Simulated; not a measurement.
# Si, PBE: a self-consistent calculation at fixed positions

Program: an electronic-structure code (development build), plane waves with its own PAW datasets. The system is an isolated atom, molecule or cluster in a periodic box.

## Input

Lengths are in Å, energies in eV and positions fractional. Keys for the starting density, mixing and convergence are left out.

```yaml
crystal:
  lattice:
    - [7.864519, 0.0, 0.0]
    - [0.0, 7.864519, 0.0]
    - [0.0, 0.0, 7.864519]
  atoms:
    - { symbol: Si, position: [0.5, 0.5, 0.5], spin: 2.0 }
kpoints:
  mp_grid: { grid: [1, 1, 1], shift: [0.0, 0.0, 0.0] }
magnetization:
  spin_polarized: true
scf:
  occupations: { method: fermi_dirac }
hamiltonian:
  pseudopotentials: { kind: paw }
  xc: pbe
basis:
  ecutwfc: 420
```

## Result

- Free energy: -631.3583 eV per cell, -631.3583 eV per atom (its zero depends on the PAW datasets)
- Energy extrapolated to zero smearing: -631.2628 eV per cell
- Valence electrons: 4
- k-points at the start of the run: 1
- Spin: collinear
- Total spin moment of the cell: about 2.0 μB

Electrons near each atom are the smooth valence density's integral over a sphere (radii in Å: Si 1.40). The spheres may overlap, only waves up to 11 Å⁻¹ are summed, and the values aren't ionic charges. The spin moments are the program's own, from other spheres that don't overlap.

| Atom | Electrons | Spin moment, μB |
|---|---|---|
| Si 1 | 2.57 | 1.99 |

Long-wave Fourier components of the smooth valence density, as its integral over the cell times exp(-iG·r), in electrons:

| h k l | d, Å | Re | Im |
|---|---|---|---|
| 0 0 1 | 7.864 | -3.24 | 0.00 |
| 0 1 0 | 7.864 | -3.24 | 0.00 |
| 1 0 0 | 7.864 | -3.24 | 0.00 |
| 0 1 1 | 5.561 | 2.64 | 0.00 |
| 0 1 -1 | 5.561 | 2.64 | 0.00 |
| 1 0 1 | 5.561 | 2.64 | 0.00 |
| 1 0 -1 | 5.561 | 2.64 | 0.00 |
| 1 1 0 | 5.561 | 2.64 | 0.00 |
| 1 -1 0 | 5.561 | 2.64 | 0.00 |
| 1 1 1 | 4.541 | -2.16 | 0.00 |
| 1 1 -1 | 4.541 | -2.16 | 0.00 |
| 1 -1 1 | 4.541 | -2.16 | 0.00 |
| 1 -1 -1 | 4.541 | -2.16 | 0.00 |
| 0 0 2 | 3.932 | 1.76 | 0.00 |

This state isn't known to be the ground state.
